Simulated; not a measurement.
# NCa, PBE: a self-consistent calculation at fixed positions

Program: an electronic-structure code (development build), plane waves with its own PAW datasets. The system is an isolated atom, molecule or cluster in a periodic box.

## Input

Lengths are in Å, energies in eV and positions fractional. Keys for the starting density, mixing and convergence are left out.

```yaml
crystal:
  lattice:
    - [8.094999, 0.0, 0.0]
    - [0.0, 11.094172, 0.0]
    - [0.0, 0.0, 10.959423]
  atoms:
    - { symbol: "N", position: [0.158916, 0.609953, 0.892351] }
    - { symbol: Ca, position: [0.185293, 0.835369, 0.020607] }
kpoints:
  mp_grid: { grid: [1, 1, 1], shift: [0.0, 0.0, 0.0] }
magnetization:
  spin_polarized: false
scf:
  occupations: { method: fermi_dirac }
  lower_state_search: "off"
hamiltonian:
  pseudopotentials: { kind: paw }
  xc: pbe
basis:
  ecutwfc: 420
```

## Result

- Free energy: -2193.7005 eV per cell, -1096.8502 eV per atom (its zero depends on the PAW datasets)
- Energy extrapolated to zero smearing: -2193.5218 eV per cell
- Valence electrons: 15
- k-points at the start of the run: 1
- Spin: not polarised

Electrons near each atom are the smooth valence density's integral over a sphere (radii in Å: N 1.02, Ca 1.40). The spheres may overlap, only waves up to 11 Å⁻¹ are summed, and the values aren't ionic charges.

| Atom | Electrons |
|---|---|
| N 1 | 4.17 |
| Ca 2 | 8.23 |

Long-wave Fourier components of the smooth valence density, as its integral over the cell times exp(-iG·r), in electrons:

| h k l | d, Å | Re | Im |
|---|---|---|---|
| 0 1 0 | 11.094 | 0.46 | 11.1 |
| 0 0 1 | 10.959 | 13.0 | 2.16 |
| 1 0 0 | 8.095 | 6.15 | -12.1 |
| 0 1 1 | 7.797 | 0.08 | 6.72 |
| 0 1 -1 | 7.797 | 2.35 | 12.8 |
| 1 1 0 | 6.539 | 8.66 | 3.84 |
| 1 -1 0 | 6.539 | -9.46 | -5.11 |
| 1 0 1 | 6.511 | 6.87 | -9.39 |
| 1 0 -1 | 6.511 | 3.66 | -11.9 |
| 1 1 1 | 5.616 | 5.02 | 2.06 |
| 1 1 -1 | 5.616 | 11.2 | 3.28 |
| 1 -1 1 | 5.616 | -9.75 | -7.38 |
| 1 -1 -1 | 5.616 | -6.35 | -2.91 |
| 0 2 0 | 5.547 | -2.86 | 2.12 |

This state isn't known to be the ground state.
